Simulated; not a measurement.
# Ag2Sc, PBE: a self-consistent calculation at fixed positions

Program: an electronic-structure code (development build), plane waves with its own PAW datasets. The cell is a crystal's, with a point defect. It was generated, and needn't be a real material.

## Input

Lengths are in Å, energies in eV and positions fractional. Keys for the starting density, mixing and convergence are left out.

```yaml
crystal:
  lattice:
    - [0.01, 3.299639, 3.256003]
    - [3.257444, 0.028317, 3.237686]
    - [3.284782, 3.308661, 0.000978]
  atoms:
    - { symbol: Ag, position: [0.237248, 0.265599, 0.247389] }
    - { symbol: Ag, position: [0.742358, 0.779056, 0.731721] }
    - { symbol: Sc, position: [0.486683, 0.512223, 0.511256] }
kpoints:
  mp_grid: { grid: [5, 5, 5], shift: [0.5, 0.5, 0.5] }
magnetization:
  spin_polarized: false
scf:
  occupations: { method: fermi_dirac }
  lower_state_search: "off"
hamiltonian:
  pseudopotentials: { kind: paw }
  xc: pbe
basis:
  ecutwfc: 420
```

## Result

- Free energy: -17316.4563 eV per cell, -5772.1521 eV per atom (its zero depends on the PAW datasets)
- Energy extrapolated to zero smearing: -17316.4239 eV per cell
- Valence electrons: 49
- k-points at the start of the run: 63
- Spin: not polarised

Electrons near each atom are the smooth valence density's integral over a sphere (radii in Å: Ag 1.40, Sc 1.40). The spheres may overlap, only waves up to 11 Å⁻¹ are summed, and the values aren't ionic charges.

| Atom | Electrons |
|---|---|
| Ag 1 | 18.07 |
| Ag 2 | 18.08 |
| Sc 3 | 9.50 |

Long-wave Fourier components of the smooth valence density, as its integral over the cell times exp(-iG·r), in electrons:

| h k l | d, Å | Re | Im |
|---|---|---|---|
| 1 1 1 | 3.788 | -7.61 | 0.47 |
| 0 0 1 | 3.786 | -8.77 | 0.43 |
| 1 0 0 | 3.773 | -6.85 | -0.58 |
| 0 1 0 | 3.744 | -6.07 | 0.39 |
| 1 0 1 | 3.290 | -19.8 | -3.39 |
| 0 1 1 | 3.266 | -20.0 | 1.00 |
| 1 1 0 | 3.246 | -19.8 | 2.07 |
| 1 1 2 | 2.331 | 25.0 | 0.44 |
| 2 1 1 | 2.318 | 24.9 | 1.17 |
| 1 0 -1 | 2.309 | 24.7 | 0.72 |
| 1 -1 0 | 2.305 | 24.2 | 4.81 |
| 0 1 -1 | 2.304 | 24.2 | -4.07 |
| 1 2 1 | 2.296 | 24.3 | -3.65 |
| 2 1 2 | 1.989 | -4.41 | 0.17 |

This state isn't known to be the ground state.
